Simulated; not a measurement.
# AuY2Ge, PBE: a self-consistent calculation at fixed positions

Program: an electronic-structure code (development build), plane waves with its own PAW datasets. The system is an isolated atom, molecule or cluster in a periodic box.

## Input

Lengths are in Å, energies in eV and positions fractional. Keys for the starting density, mixing and convergence are left out.

```yaml
crystal:
  lattice:
    - [11.180583, 0.0, 0.0]
    - [0.0, 13.327315, 0.0]
    - [0.0, 0.0, 11.939177]
  atoms:
    - { symbol: Au, position: [0.544471833, 0.554184659, 0.386756363] }
    - { symbol: "Y", position: [0.587002538, 0.346472818, 0.473048418] }
    - { symbol: "Y", position: [0.549598926, 0.653527182, 0.613243637] }
    - { symbol: Ge, position: [0.412997462, 0.461669233, 0.598043992] }
kpoints:
  mp_grid: { grid: [1, 1, 1], shift: [0.0, 0.0, 0.0] }
magnetization:
  spin_polarized: false
scf:
  occupations: { method: fermi_dirac }
  lower_state_search: "off"
hamiltonian:
  pseudopotentials: { kind: paw }
  xc: pbe
basis:
  ecutwfc: 420
```

## Result

- Free energy: -25134.9459 eV per cell, -6283.7365 eV per atom (its zero depends on the PAW datasets)
- Energy extrapolated to zero smearing: -25134.7607 eV per cell
- Valence electrons: 55
- k-points at the start of the run: 1
- Spin: not polarised

Electrons near each atom are the smooth valence density's integral over a sphere (radii in Å: Au 1.40, Y 1.40, Ge 1.40). The spheres may overlap, only waves up to 11 Å⁻¹ are summed, and the values aren't ionic charges.

| Atom | Electrons |
|---|---|
| Au 1 | 17.71 |
| Y 2 | 8.72 |
| Y 3 | 8.69 |
| Ge 4 | 12.61 |

Long-wave Fourier components of the smooth valence density, as its integral over the cell times exp(-iG·r), in electrons:

| h k l | d, Å | Re | Im |
|---|---|---|---|
| 0 1 0 | 13.327 | -42.9 | 2.93 |
| 0 0 1 | 11.939 | -42.9 | 0.78 |
| 1 0 0 | 11.181 | -47.5 | 6.17 |
| 0 1 1 | 8.893 | 32.7 | 0.66 |
| 0 1 -1 | 8.893 | 33.8 | -1.03 |
| 1 1 0 | 8.566 | 35.6 | -6.20 |
| 1 -1 0 | 8.566 | 39.0 | 1.31 |
| 1 0 1 | 8.161 | 43.2 | -4.96 |
| 1 0 -1 | 8.161 | 30.8 | -5.12 |
| 1 1 1 | 6.960 | -34.1 | -0.39 |
| 1 1 -1 | 6.960 | -22.6 | 6.55 |
| 1 -1 1 | 6.960 | -36.0 | 1.17 |
| 1 -1 -1 | 6.960 | -22.8 | 0.32 |
| 0 2 0 | 6.664 | 19.0 | -4.83 |

This state isn't known to be the ground state.
